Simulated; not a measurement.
# Pt2As2, a composed functional: a self-consistent calculation at fixed positions

Program: an electronic-structure code (development build), plane waves with its own PAW datasets. The cell is a known structure type with other elements put in, then strained and with its atoms displaced. It was generated, and needn't be a real material.

## Input

Lengths are in Å, energies in eV and positions fractional. Keys for the starting density, mixing and convergence are left out.

```yaml
crystal:
  lattice:
    - [2.092051, 3.472595, 0.008363]
    - [-1.972199, 3.403398, 0.02046]
    - [-0.016028, 0.022048, 5.130294]
  atoms:
    - { symbol: Pt, position: [0.009739, 0.017173, 0.999996] }
    - { symbol: Pt, position: [0.949654, 0.002752, 0.51256] }
    - { symbol: As, position: [0.310534, 0.365262, 0.247884] }
    - { symbol: As, position: [0.692669, 0.677908, 0.749673] }
kpoints:
  mp_grid: { grid: [5, 5, 4], shift: [0.0, 0.5, 0.5] }
magnetization:
  spin_polarized: false
scf:
  occupations: { method: fermi_dirac }
  lower_state_search: "off"
hamiltonian:
  pseudopotentials: { kind: paw }
  xc: { exchange: r2scan, correlation: pbe }
basis:
  ecutwfc: 500
```

## Result

- Free energy: -34798.3030 eV per cell, -8699.5757 eV per atom (its zero depends on the PAW datasets)
- Energy extrapolated to zero smearing: -34798.2835 eV per cell
- Valence electrons: 66
- k-points at the start of the run: 50
- Spin: not polarised

Electrons near each atom are the smooth valence density's integral over a sphere (radii in Å: Pt 1.40, As 1.40). The spheres may overlap, only waves up to 11 Å⁻¹ are summed, and the values aren't ionic charges.

| Atom | Electrons |
|---|---|
| Pt 1 | 17.22 |
| Pt 2 | 17.27 |
| As 3 | 14.10 |
| As 4 | 14.24 |

Long-wave Fourier components of the smooth valence density, as its integral over the cell times exp(-iG·r), in electrons:

| h k l | d, Å | Re | Im |
|---|---|---|---|
| 0 0 1 | 5.130 | 0.20 | 1.18 |
| 1 0 0 | 3.551 | 16.2 | 3.19 |
| 0 1 0 | 3.446 | 12.3 | 0.13 |
| 1 1 0 | 3.436 | 11.3 | 3.37 |
| 1 0 -1 | 2.921 | 19.0 | -5.08 |
| 1 0 1 | 2.918 | -18.0 | -3.12 |
| 0 1 1 | 2.873 | -16.1 | 1.94 |
| 1 1 1 | 2.866 | 15.8 | -6.22 |
| 0 1 -1 | 2.848 | 15.8 | -4.05 |
| 1 1 -1 | 2.844 | -15.1 | -3.19 |
| 0 0 2 | 2.565 | 0.54 | -1.75 |
| 1 0 -2 | 2.080 | 18.4 | 2.60 |
| 1 0 2 | 2.078 | 18.8 | 0.69 |
| 0 1 2 | 2.067 | 21.4 | -2.87 |

This state isn't known to be the ground state.
